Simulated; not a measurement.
# YbS, r2SCAN: a self-consistent calculation at fixed positions

Program: an electronic-structure code (development build), plane waves with its own PAW datasets. The cell is a known structure type with other elements put in, then strained and with its atoms displaced. It was generated, and needn't be a real material.

## Input

Lengths are in Å, energies in eV and positions fractional. Keys for the starting density, mixing and convergence are left out.

```yaml
crystal:
  lattice:
    - [-0.059769, 2.752625, 2.937423]
    - [2.75901, -0.005474, 2.883128]
    - [2.819266, 2.758586, -0.06573]
  atoms:
    - { symbol: Yb, position: [0.48409, 0.493541, 0.515608] }
    - { symbol: S, position: [0.976191, 0.015938, 0.990547] }
kpoints:
  mp_grid: { grid: [5, 6, 5], shift: [0.0, 0.0, 0.5] }
magnetization:
  spin_polarized: false
scf:
  occupations: { method: cold, width: 0.1227 }
  lower_state_search: standard
hamiltonian:
  pseudopotentials: { kind: paw }
  xc: r2scan
basis:
  ecutwfc: 500
```

## Result

- Free energy: -14716.4077 eV per cell, -7358.2038 eV per atom (its zero depends on the PAW datasets)
- Energy extrapolated to zero smearing: -14716.4484 eV per cell
- Valence electrons: 30
- k-points at the start of the run: 76
- Spin: not polarised

Electrons near each atom are the smooth valence density's integral over a sphere (radii in Å: Yb 1.40, S 1.32). The spheres may overlap, only waves up to 11 Å⁻¹ are summed, and the values aren't ionic charges.

| Atom | Electrons |
|---|---|
| Yb 1 | 22.07 |
| S 2 | 5.46 |

Long-wave Fourier components of the smooth valence density, as its integral over the cell times exp(-iG·r), in electrons:

| h k l | d, Å | Re | Im |
|---|---|---|---|
| 0 0 1 | 3.324 | -14.2 | 1.91 |
| 1 0 0 | 3.315 | -14.2 | -1.26 |
| 0 1 0 | 3.236 | -14.2 | -1.01 |
| 1 1 1 | 3.227 | -14.2 | -0.40 |
| 1 1 0 | 2.941 | 18.8 | 2.42 |
| 0 1 1 | 2.817 | 18.3 | -1.01 |
| 1 0 1 | 2.758 | 17.9 | 0.51 |
| 1 0 -1 | 2.078 | 13.1 | 2.53 |
| 0 1 -1 | 2.016 | 12.7 | 1.53 |
| 2 1 1 | 2.008 | 12.7 | 1.91 |
| 1 2 1 | 1.993 | 12.7 | 1.00 |
| 1 1 2 | 1.971 | 12.4 | -0.53 |
| 1 -1 0 | 1.971 | 12.4 | 0.88 |
| 1 1 -1 | 1.778 | -9.81 | -2.48 |

This state isn't known to be the ground state.
